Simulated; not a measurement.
# O2GeCaLi, PBE: a self-consistent calculation at fixed positions

Program: an electronic-structure code (development build), plane waves with its own PAW datasets. The system is an isolated atom, molecule or cluster in a periodic box.

## Input

Lengths are in Å, energies in eV and positions fractional. Keys for the starting density, mixing and convergence are left out.

```yaml
crystal:
  lattice:
    - [10.272742, 0.0, 0.0]
    - [0.0, 12.133391, 0.0]
    - [0.0, 0.0, 11.036602]
  atoms:
    - { symbol: O, position: [0.538717277, 0.512063516, 0.43939646], spin: 0.2 }
    - { symbol: Ge, position: [0.397821686, 0.443603493, 0.409849561], spin: 0.2 }
    - { symbol: Ca, position: [0.610928272, 0.582583738, 0.626791985], spin: 0.2 }
    - { symbol: O, position: [0.389071728, 0.329453828, 0.501892137], spin: 0.2 }
    - { symbol: Li, position: [0.533607326, 0.670546172, 0.373208015], spin: 0.2 }
kpoints:
  mp_grid: { grid: [1, 1, 1], shift: [0.0, 0.0, 0.0] }
magnetization:
  spin_polarized: true
scf:
  occupations: { method: gaussian, width: 0.0241 }
hamiltonian:
  pseudopotentials: { kind: paw }
  xc: pbe
basis:
  ecutwfc: 420
```

## Result

- Free energy: -7448.2522 eV per cell, -1489.6504 eV per atom (its zero depends on the PAW datasets)
- Energy extrapolated to zero smearing: -7448.2522 eV per cell
- Valence electrons: 39
- k-points at the start of the run: 1
- Spin: collinear
- Total spin moment of the cell: about 1.0 μB

Electrons near each atom are the smooth valence density's integral over a sphere (radii in Å: O 0.95, Ge 1.40, Ca 1.40, Li 1.40). The spheres may overlap, only waves up to 11 Å⁻¹ are summed, and the values aren't ionic charges. The spin moments are the program's own, from other spheres that don't overlap.

| Atom | Electrons | Spin moment, μB |
|---|---|---|
| O 1 | 5.72 | 0.05 |
| Ge 2 | 14.05 | 0.01 |
| Ca 3 | 8.29 | 0.05 |
| O 4 | 5.56 | 0.16 |
| Li 5 | 2.44 | 0.01 |

Long-wave Fourier components of the smooth valence density, as its integral over the cell times exp(-iG·r), in electrons:

| h k l | d, Å | Re | Im |
|---|---|---|---|
| 0 1 0 | 12.133 | -31.0 | -2.96 |
| 0 0 1 | 11.037 | -31.6 | -4.77 |
| 1 0 0 | 10.273 | -30.7 | -4.29 |
| 0 1 1 | 8.164 | 21.1 | 8.57 |
| 0 1 -1 | 8.164 | 28.7 | -0.28 |
| 1 1 0 | 7.840 | 15.1 | 4.66 |
| 1 -1 0 | 7.840 | 34.1 | 0.87 |
| 1 0 1 | 7.519 | 18.0 | 9.42 |
| 1 0 -1 | 7.519 | 32.1 | 0.24 |
| 1 1 1 | 6.392 | -3.28 | -10.2 |
| 1 1 -1 | 6.392 | -20.9 | -1.63 |
| 1 -1 1 | 6.392 | -24.0 | -4.13 |
| 1 -1 -1 | 6.392 | -31.6 | 3.67 |
| 0 2 0 | 6.067 | 14.8 | 3.15 |

This state isn't known to be the ground state.
